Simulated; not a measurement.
# Si2Pt2Lu, PBE: a self-consistent calculation at fixed positions

Program: an electronic-structure code (development build), plane waves with its own PAW datasets. The cell is a known structure type with other elements put in, then strained and with its atoms displaced. It was generated, and needn't be a real material.

## Input

Lengths are in Å, energies in eV and positions fractional. Keys for the starting density, mixing and convergence are left out.

```yaml
crystal:
  lattice:
    - [-0.002796, 4.052329, 0.116374]
    - [3.963186, -0.002796, 0.123245]
    - [1.83036, 1.883285, -4.886343]
  atoms:
    - { symbol: Si, position: [0.382655, 0.369307, 0.240479] }
    - { symbol: Si, position: [0.620413, 0.631576, 0.74592] }
    - { symbol: Pt, position: [0.753545, 0.246477, 0.500483] }
    - { symbol: Pt, position: [0.250349, 0.733201, 0.500575] }
    - { symbol: Lu, position: [0.975434, 0.009644, 0.000662] }
kpoints:
  mp_grid: { grid: [5, 5, 4], shift: [0.5, 0.0, 0.5] }
magnetization:
  spin_polarized: false
scf:
  occupations: { method: fermi_dirac, width: 0.0111 }
  lower_state_search: "off"
hamiltonian:
  pseudopotentials: { kind: paw }
  xc: pbe
basis:
  ecutwfc: 420
```

## Result

- Free energy: -41054.0569 eV per cell, -8210.8114 eV per atom (its zero depends on the PAW datasets)
- Energy extrapolated to zero smearing: -41054.0564 eV per cell
- Valence electrons: 69
- k-points at the start of the run: 50
- Spin: not polarised

Electrons near each atom are the smooth valence density's integral over a sphere (radii in Å: Si 1.40, Pt 1.40, Lu 1.40). The spheres may overlap, only waves up to 11 Å⁻¹ are summed, and the values aren't ionic charges.

| Atom | Electrons |
|---|---|
| Si 1 | 4.08 |
| Si 2 | 4.21 |
| Pt 3 | 17.47 |
| Pt 4 | 17.49 |
| Lu 5 | 22.88 |

Long-wave Fourier components of the smooth valence density, as its integral over the cell times exp(-iG·r), in electrons:

| h k l | d, Å | Re | Im |
|---|---|---|---|
| 0 0 1 | 4.993 | -8.22 | 0.02 |
| 1 0 0 | 3.828 | 16.7 | 3.02 |
| 0 1 0 | 3.759 | 15.7 | -1.24 |
| 1 0 1 | 3.679 | 16.2 | 2.79 |
| 0 1 1 | 3.605 | 17.4 | -1.27 |
| 1 -1 0 | 2.835 | -2.56 | 5.11 |
| 1 1 1 | 2.824 | -2.25 | 0.54 |
| 1 0 -1 | 2.646 | 16.4 | 2.46 |
| 0 1 -1 | 2.628 | 17.5 | -0.89 |
| 1 1 0 | 2.551 | 33.6 | 2.39 |
| 1 0 2 | 2.502 | 16.0 | 2.27 |
| 0 0 2 | 2.497 | 31.8 | -0.36 |
| 0 1 2 | 2.474 | 14.9 | -1.03 |
| 1 -1 1 | 2.470 | 32.1 | 1.74 |

This state isn't known to be the ground state.
